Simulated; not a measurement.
# MgPt, a composed functional: a self-consistent calculation at fixed positions

Program: an electronic-structure code (development build), plane waves with its own PAW datasets. The cell is a known structure type with other elements put in, then strained and with its atoms displaced. It was generated, and needn't be a real material.

## Input

Lengths are in Å, energies in eV and positions fractional. Keys for the starting density, mixing and convergence are left out.

```yaml
crystal:
  lattice:
    - [-0.016215, 2.865682, 2.781381]
    - [2.802903, 0.028251, 2.736915]
    - [2.834494, 2.852806, -0.003339]
  atoms:
    - { symbol: Mg, position: [0.229093, 0.252915, 0.228493] }
    - { symbol: Pt, position: [0.971263, 0.001913, 0.055789] }
kpoints:
  mp_grid: { grid: [6, 6, 6], shift: [0.5, 0.0, 0.0] }
magnetization:
  spin_polarized: false
scf:
  occupations: { method: fermi_dirac }
  lower_state_search: "off"
hamiltonian:
  pseudopotentials: { kind: paw }
  xc: { exchange: r2scan, correlation: pbe }
basis:
  ecutwfc: 500
```

## Result

- Free energy: -14460.1752 eV per cell, -7230.0876 eV per atom (its zero depends on the PAW datasets)
- Energy extrapolated to zero smearing: -14460.1701 eV per cell
- Valence electrons: 28
- k-points at the start of the run: 108
- Spin: not polarised

Electrons near each atom are the smooth valence density's integral over a sphere (radii in Å: Mg 1.40, Pt 1.40). The spheres may overlap, only waves up to 11 Å⁻¹ are summed, and the values aren't ionic charges.

| Atom | Electrons |
|---|---|
| Mg 1 | 9.57 |
| Pt 2 | 17.16 |

Long-wave Fourier components of the smooth valence density, as its integral over the cell times exp(-iG·r), in electrons:

| h k l | d, Å | Re | Im |
|---|---|---|---|
| 1 0 0 | 3.274 | 12.6 | -5.18 |
| 0 0 1 | 3.253 | 12.0 | -11.3 |
| 1 1 1 | 3.248 | 9.78 | 4.94 |
| 0 1 0 | 3.204 | 11.5 | -7.43 |
| 1 0 1 | 2.845 | 3.59 | -3.61 |
| 0 1 1 | 2.826 | 2.82 | -4.49 |
| 1 1 0 | 2.760 | 3.16 | 0.92 |
| 1 1 2 | 2.011 | 11.0 | -1.13 |
| 1 -1 0 | 2.000 | 12.0 | 2.09 |
| 2 1 1 | 1.996 | 11.7 | 2.11 |
| 1 0 -1 | 1.992 | 11.3 | 3.23 |
| 0 1 -1 | 1.967 | 11.6 | 1.21 |
| 1 2 1 | 1.958 | 11.6 | 0.10 |
| 2 0 1 | 1.717 | 2.67 | 4.74 |

This state isn't known to be the ground state.
